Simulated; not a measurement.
# Cr4S6Be, revPBE: a self-consistent calculation at fixed positions

Program: an electronic-structure code (development build), plane waves with its own PAW datasets. The cell is a crystal's, with a point defect. It was generated, and needn't be a real material.

## Input

Lengths are in Å, energies in eV and positions fractional. Keys for the starting density, mixing and convergence are left out.

```yaml
crystal:
  lattice:
    - [3.041656, 5.30669, 0.058841]
    - [-3.178537, 5.385718, 0.061761]
    - [-3.135647, 1.886858, 5.907309]
  atoms:
    - { symbol: Cr, position: [0.481088, 0.962932, 0.518484] }
    - { symbol: Cr, position: [0.016382, 0.023652, 0.99957] }
    - { symbol: Cr, position: [0.314473, 0.342129, 0.001069] }
    - { symbol: Cr, position: [0.659181, 0.682492, 0.994328] }
    - { symbol: S, position: [0.58459, 0.165001, 0.761743] }
    - { symbol: S, position: [0.315945, 0.819647, 0.722072] }
    - { symbol: S, position: [0.891866, 0.476688, 0.774984] }
    - { symbol: S, position: [0.412107, 0.848668, 0.247602] }
    - { symbol: S, position: [0.763548, 0.198921, 0.211335] }
    - { symbol: S, position: [0.103833, 0.512872, 0.242035] }
    - { symbol: Be, position: [0.121326, 0.677423, 0.546143] }
kpoints:
  mp_grid: { grid: [4, 4, 3], shift: [0.0, 0.0, 0.0] }
magnetization:
  spin_polarized: false
scf:
  occupations: { method: fermi_dirac }
  lower_state_search: "off"
hamiltonian:
  pseudopotentials: { kind: paw }
  xc: revpbe
basis:
  ecutwfc: 420
```

## Result

- Free energy: -19044.4552 eV per cell, -1731.3141 eV per atom (its zero depends on the PAW datasets)
- Energy extrapolated to zero smearing: -19044.1580 eV per cell
- Valence electrons: 94
- k-points at the start of the run: 26
- Spin: not polarised

Electrons near each atom are the smooth valence density's integral over a sphere (radii in Å: Cr 1.40, S 1.32, Be 1.31). The spheres may overlap, only waves up to 11 Å⁻¹ are summed, and the values aren't ionic charges.

| Atom | Electrons |
|---|---|
| Cr 1 | 13.85 |
| Cr 2 | 13.38 |
| Cr 3 | 13.15 |
| Cr 4 | 13.33 |
| S 5 | 5.26 |
| S 6 | 5.90 |
| S 7 | 5.48 |
| S 8 | 5.36 |
| S 9 | 5.33 |
| S 10 | 5.28 |
| Be 11 | 1.30 |

Long-wave Fourier components of the smooth valence density, as its integral over the cell times exp(-iG·r), in electrons:

| h k l | d, Å | Re | Im |
|---|---|---|---|
| 0 0 1 | 5.885 | 25.3 | 2.18 |
| 0 1 1 | 5.212 | -12.1 | -5.33 |
| 1 0 0 | 5.106 | -12.4 | -3.92 |
| 1 1 0 | 5.083 | -11.8 | -8.72 |
| 1 1 1 | 4.617 | 10.9 | -1.15 |
| 0 1 0 | 4.604 | 10.4 | 1.97 |
| 1 0 -1 | 4.533 | 13.7 | 5.52 |
| 0 1 2 | 3.446 | 10.6 | -1.63 |
| 1 0 1 | 3.414 | 9.40 | -1.56 |
| 1 1 -1 | 3.366 | 6.02 | 2.76 |
| 1 2 1 | 3.126 | 26.8 | 0.25 |
| 1 -1 -1 | 3.109 | 31.2 | 3.77 |
| 2 1 0 | 3.058 | 30.2 | 4.90 |
| 1 1 2 | 2.977 | -9.52 | -4.39 |

This state isn't known to be the ground state.
